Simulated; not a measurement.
# F6Rb2Co, PBEsol +U: a self-consistent calculation at fixed positions

Program: an electronic-structure code (development build), plane waves with its own PAW datasets. The cell is strained, with displaced atoms. It was generated, and needn't be a real material.

## Input

Lengths are in Å, energies in eV and positions fractional. Keys for the starting density, mixing and convergence are left out.

```yaml
crystal:
  lattice:
    - [0.028942, 4.270003, 4.23169]
    - [4.254648, 0.02847, 4.232162]
    - [4.233222, 4.249049, 0.049897]
  atoms:
    - { symbol: F, position: [0.805841, 0.201117, 0.199143] }
    - { symbol: F, position: [0.200844, 0.815337, 0.19679] }
    - { symbol: F, position: [0.212991, 0.797138, 0.793204] }
    - { symbol: F, position: [0.82257, 0.188487, 0.804262] }
    - { symbol: F, position: [0.165198, 0.184307, 0.821563] }
    - { symbol: F, position: [0.81306, 0.766884, 0.206767] }
    - { symbol: Rb, position: [0.258119, 0.283486, 0.233168] }
    - { symbol: Rb, position: [0.777624, 0.744978, 0.729991] }
    - { symbol: Co, position: [0.013972, 0.985652, 0.989193], spin: 3.0 }
kpoints:
  mp_grid: { grid: [4, 4, 4], shift: [0.5, 0.0, 0.0] }
magnetization:
  spin_polarized: true
scf:
  occupations: { method: fermi_dirac }
hamiltonian:
  pseudopotentials: { kind: paw }
  xc: pbesol
  hubbard:
    projectors: all-electron-ortho-atomic
    sites: [{ species: Co, l: d, u: 6.03, j: 0.46 }]
    double_counting: amf
basis:
  ecutwfc: 420
```

## Result

- Free energy: -16333.0485 eV per cell, -1814.7832 eV per atom (its zero depends on the PAW datasets)
- Energy extrapolated to zero smearing: -16333.0485 eV per cell
- Valence electrons: 77
- k-points at the start of the run: 32
- Spin: collinear
- Total spin moment of the cell: about 1.0 μB

Electrons near each atom are the smooth valence density's integral over a sphere (radii in Å: F 0.96, Rb 1.40, Co 1.39). The spheres may overlap, only waves up to 11 Å⁻¹ are summed, and the values aren't ionic charges. The spin moments are the program's own, from other spheres that don't overlap.

| Atom | Electrons | Spin moment, μB |
|---|---|---|
| F 1 | 6.72 | 0.01 |
| F 2 | 6.79 | 0.03 |
| F 3 | 6.84 | 0.03 |
| F 4 | 6.87 | 0.04 |
| F 5 | 7.05 | 0.06 |
| F 6 | 6.74 | 0.03 |
| Rb 7 | 7.46 | 0.00 |
| Rb 8 | 7.46 | 0.00 |
| Co 9 | 22.29 | 0.62 |

Eigenvalues of the Hubbard occupation matrices (spin up; spin down):

- Co 9 3d: 0.38 0.40 0.99 0.99 0.99; 0.22 0.41 0.43 0.99 0.99

Long-wave Fourier components of the smooth valence density, as its integral over the cell times exp(-iG·r), in electrons:

| h k l | d, Å | Re | Im |
|---|---|---|---|
| 1 1 1 | 4.923 | 27.9 | 1.09 |
| 0 1 0 | 4.878 | 25.0 | 1.98 |
| 1 0 0 | 4.878 | 29.5 | -1.43 |
| 0 0 1 | 4.845 | 26.9 | 0.47 |
| 1 0 1 | 4.245 | 17.9 | -0.30 |
| 0 1 1 | 4.229 | 16.7 | 2.20 |
| 1 1 0 | 4.207 | 18.4 | -1.42 |
| 2 1 1 | 3.006 | 15.8 | -2.96 |
| 1 2 1 | 3.000 | 13.4 | -2.87 |
| 1 1 2 | 2.999 | 13.6 | 3.25 |
| 1 -1 0 | 2.994 | 14.0 | -2.21 |
| 0 1 -1 | 2.971 | 14.3 | -3.65 |
| 1 0 -1 | 2.965 | 14.5 | -4.90 |
| 2 1 2 | 2.569 | 10.1 | 2.32 |

This state isn't known to be the ground state.
